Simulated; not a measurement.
# Be6Ge6Hf, a composed functional: a self-consistent calculation at fixed positions

Program: an electronic-structure code (development build), plane waves with its own PAW datasets. The cell is a slab in vacuum. It was generated, and needn't be a real material.

## Input

Lengths are in Å, energies in eV and positions fractional. Keys for the starting density, mixing and convergence are left out.

```yaml
crystal:
  lattice:
    - [9.112728, 0.0, 0.0]
    - [1.364735, 4.709886, 0.0]
    - [0.0, 0.0, 20.07524602]
  atoms:
    - { symbol: Be, position: [0.138865, 0.356191, 0.49298842] }
    - { symbol: Be, position: [0.147751, 0.87735, 0.49102717] }
    - { symbol: Be, position: [0.023969, 0.125394, 0.57508301] }
    - { symbol: Be, position: [0.634338, 0.306657, 0.50091437] }
    - { symbol: Be, position: [0.528378, 0.666983, 0.57432372] }
    - { symbol: Be, position: [0.512363, 0.167988, 0.57659299] }
    - { symbol: Ge, position: [0.27939, 0.992042, 0.57477858] }
    - { symbol: Ge, position: [0.349665, 0.452083, 0.5132105] }
    - { symbol: Hf, position: [0.458217, 0.920114, 0.44783024] }
    - { symbol: Ge, position: [0.944431, 0.681118, 0.56620079] }
    - { symbol: Ge, position: [0.701216, 0.809963, 0.5225705] }
    - { symbol: Ge, position: [0.912754, 0.181618, 0.47425268] }
    - { symbol: Ge, position: [0.992449, 0.660757, 0.42340702] }
kpoints:
  mp_grid: { grid: [2, 4, 1], shift: [0.5, 0.0, 0.0] }
magnetization:
  spin_polarized: false
scf:
  occupations: { method: gaussian, width: 0.0149 }
  lower_state_search: "off"
hamiltonian:
  pseudopotentials: { kind: paw }
  xc: { exchange: r2scan, correlation: pbe }
efield:
  axis: 3
  dipole_correction: true
  amplitude: -0.25
basis:
  ecutwfc: 500
```

## Result

- Free energy: -42094.2658 eV per cell, -3238.0204 eV per atom (its zero depends on the PAW datasets)
- Energy extrapolated to zero smearing: -42094.2658 eV per cell
- Valence electrons: 122
- k-points at the start of the run: 4
- Spin: not polarised

Electrons near each atom are the smooth valence density's integral over a sphere (radii in Å: Be 1.31, Ge 1.40, Hf 1.40). The spheres may overlap, only waves up to 11 Å⁻¹ are summed, and the values aren't ionic charges.

| Atom | Electrons |
|---|---|
| Be 1 | 2.20 |
| Be 2 | 2.13 |
| Be 3 | 1.92 |
| Be 4 | 1.80 |
| Be 5 | 1.92 |
| Be 6 | 1.99 |
| Ge 7 | 13.05 |
| Ge 8 | 13.25 |
| Hf 9 | 23.82 |
| Ge 10 | 12.95 |
| Ge 11 | 13.33 |
| Ge 12 | 13.03 |
| Ge 13 | 12.83 |

Long-wave Fourier components of the smooth valence density, as its integral over the cell times exp(-iG·r), in electrons:

| h k l | d, Å | Re | Im |
|---|---|---|---|
| 0 0 1 | 20.075 | -114 | 0.68 |
| 0 0 2 | 10.038 | 91.8 | -0.46 |
| 1 0 0 | 8.753 | -1.37 | -6.58 |
| 1 0 1 | 8.023 | 4.71 | 6.68 |
| 1 0 -1 | 8.023 | -0.03 | 4.17 |
| 0 0 3 | 6.692 | -61.7 | -0.94 |
| 1 0 2 | 6.597 | -8.68 | -5.17 |
| 1 0 -2 | 6.597 | -1.09 | 0.49 |
| 1 0 3 | 5.316 | 11.7 | 2.95 |
| 1 0 -3 | 5.316 | 4.26 | -6.42 |
| 0 0 4 | 5.019 | 30.7 | 3.04 |
| 1 1 0 | 4.734 | -28.6 | -3.78 |
| 0 1 0 | 4.710 | 17.8 | 26.1 |
| 1 1 1 | 4.607 | 26.0 | 4.66 |

This state isn't known to be the ground state.
